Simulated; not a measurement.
# OC2NPH4, CAM-B3LYP: a self-consistent calculation at fixed positions

Program: an electronic-structure code (development build), plane waves with its own PAW datasets. The system is an isolated atom, molecule or cluster in a periodic box.

## Input

Lengths are in Å, energies in eV and positions fractional. Keys for the starting density, mixing and convergence are left out.

```yaml
crystal:
  lattice:
    - [13.891268, 0.0, 0.0]
    - [0.0, 12.221461, 0.0]
    - [0.0, 0.0, 12.565757]
  atoms:
    - { symbol: O, position: [0.448283942, 0.453607478, 0.382067268] }
    - { symbol: C, position: [0.413815774, 0.555401836, 0.420024583] }
    - { symbol: "N", position: [0.461531502, 0.607169344, 0.487660755] }
    - { symbol: P, position: [0.575782965, 0.567911904, 0.541152197] }
    - { symbol: C, position: [0.587449013, 0.445793023, 0.587533477] }
    - { symbol: H, position: [0.447213012, 0.403621257, 0.440187886] }
    - { symbol: H, position: [0.345610231, 0.585794414, 0.392090851] }
    - { symbol: H, position: [0.654389769, 0.420587677, 0.617932732] }
    - { symbol: H, position: [0.525820468, 0.392830656, 0.586262333] }
kpoints:
  mp_grid: { grid: [1, 1, 1], shift: [0, 0, 0] }
magnetization:
  spin_polarized: false
scf:
  occupations: { method: fermi_dirac }
hamiltonian:
  pseudopotentials: { kind: paw }
  xc: cam_b3lyp
basis:
  ecutwfc: 420
```

## Result

- Free energy: -2278.4238 eV per cell, -253.1582 eV per atom (its zero depends on the PAW datasets)
- Valence electrons: 28
- k-points at the start of the run: 1
- Spin: not polarised

Electrons near each atom are the smooth valence density's integral over a sphere (radii in Å: O 0.95, C 1.06, N 1.02, P 1.39, H 0.66). The spheres may overlap, only waves up to 11 Å⁻¹ are summed, and the values aren't ionic charges.

| Atom | Electrons |
|---|---|
| O 1 | 5.99 |
| C 2 | 5.00 |
| N 3 | 5.37 |
| P 4 | 5.30 |
| C 5 | 4.47 |
| H 6 | 1.08 |
| H 7 | 0.89 |
| H 8 | 0.90 |
| H 9 | 0.89 |

Long-wave Fourier components of the smooth valence density, as its integral over the cell times exp(-iG·r), in electrons:

| h k l | d, Å | Re | Im |
|---|---|---|---|
| 1 0 0 | 13.891 | -24.3 | -0.91 |
| 0 0 1 | 12.566 | -23.6 | -2.82 |
| 0 1 0 | 12.222 | -24.2 | 2.34 |
| 1 0 1 | 9.319 | 15.5 | 3.39 |
| 1 0 -1 | 9.319 | 25.5 | -2.14 |
| 1 1 0 | 9.176 | 22.2 | -1.23 |
| 1 -1 0 | 9.176 | 19.6 | 2.83 |
| 0 1 1 | 8.761 | 20.7 | -0.06 |
| 0 1 -1 | 8.761 | 19.8 | -5.49 |
| 1 1 1 | 7.410 | -14.5 | -0.47 |
| 1 1 -1 | 7.410 | -23.0 | 4.31 |
| 1 -1 1 | 7.410 | -11.8 | -5.89 |
| 1 -1 -1 | 7.410 | -21.1 | -0.05 |
| 2 0 0 | 6.946 | 15.3 | 2.31 |

This state isn't known to be the ground state.
